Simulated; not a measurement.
# O7Ca3Mn2, a composed functional: a self-consistent calculation at fixed positions

Program: an electronic-structure code (development build), plane waves with its own PAW datasets. The cell matches entry 1533328 of the Crystallography Open Database, at 1.042 times its volume per atom.

## Input

Lengths are in Å, energies in eV and positions fractional. Keys for the starting density, mixing and convergence are left out.

```yaml
crystal:
  lattice:
    - [0.0, 3.746682, 0.0]
    - [3.746682, 0.0, 0.0]
    - [1.873341, 1.873341, -9.878064]
  atoms:
    - { symbol: O, position: [0.0, 0.0, 0.0] }
    - { symbol: Ca, position: [0.3114, 0.3114, 0.3772] }
    - { symbol: Ca, position: [0.6886, 0.6886, 0.6228] }
    - { symbol: O, position: [0.5872, 0.0872, 0.8256] }
    - { symbol: O, position: [0.0872, 0.5872, 0.8256] }
    - { symbol: O, position: [0.4128, 0.9128, 0.1744] }
    - { symbol: O, position: [0.9128, 0.4128, 0.1744] }
    - { symbol: Mn, position: [0.0987, 0.0987, 0.8026] }
    - { symbol: Mn, position: [0.9013, 0.9013, 0.1974] }
    - { symbol: O, position: [0.1999, 0.1999, 0.6002] }
    - { symbol: O, position: [0.8001, 0.8001, 0.3998] }
    - { symbol: Ca, position: [0.5, 0.5, 0.0] }
kpoints:
  mp_grid: { grid: [5, 5, 2], shift: [0.5, 0.5, 0.0] }
magnetization:
  spin_polarized: false
scf:
  occupations: { method: cold, width: 0.0315 }
  lower_state_search: "off"
hamiltonian:
  pseudopotentials: { kind: paw }
  xc: { exchange: slater, correlation: none }
basis:
  ecutwfc: 420
```

## Result

- Free energy: -16542.2218 eV per cell, -1378.5185 eV per atom (its zero depends on the PAW datasets)
- Energy extrapolated to zero smearing: -16542.2215 eV per cell
- Valence electrons: 102
- k-points at the start of the run: 18
- Spin: not polarised

Electrons near each atom are the smooth valence density's integral over a sphere (radii in Å: O 0.95, Ca 1.40, Mn 1.40). The spheres may overlap, only waves up to 11 Å⁻¹ are summed, and the values aren't ionic charges.

| Atom | Electrons |
|---|---|
| O 1 | 5.60 |
| Ca 2 | 8.51 |
| Ca 3 | 8.51 |
| O 4 | 5.64 |
| O 5 | 5.64 |
| O 6 | 5.64 |
| O 7 | 5.64 |
| Mn 8 | 15.85 |
| Mn 9 | 15.85 |
| O 10 | 5.56 |
| O 11 | 5.56 |
| Ca 12 | 8.51 |

Long-wave Fourier components of the smooth valence density, as its integral over the cell times exp(-iG·r), in electrons:

| h k l | d, Å | Re | Im |
|---|---|---|---|
| 0 0 1 | 9.878 | 12.4 | 0.00 |
| 0 0 2 | 4.939 | -15.7 | 0.00 |
| 0 1 0 | 3.681 | 15.1 | 0.00 |
| 0 1 1 | 3.681 | 15.1 | 0.00 |
| 1 0 0 | 3.681 | 15.1 | 0.00 |
| 1 0 1 | 3.681 | 15.1 | 0.00 |
| 0 0 3 | 3.293 | -14.7 | 0.00 |
| 0 1 2 | 3.256 | -4.10 | 0.00 |
| 0 1 -1 | 3.256 | -4.11 | 0.00 |
| 1 0 2 | 3.256 | -4.10 | 0.00 |
| 1 0 -1 | 3.256 | -4.11 | 0.00 |
| 0 1 3 | 2.719 | -21.4 | 0.00 |
| 0 1 -2 | 2.719 | -21.4 | 0.00 |
| 1 0 3 | 2.719 | -21.4 | 0.00 |

This state isn't known to be the ground state.
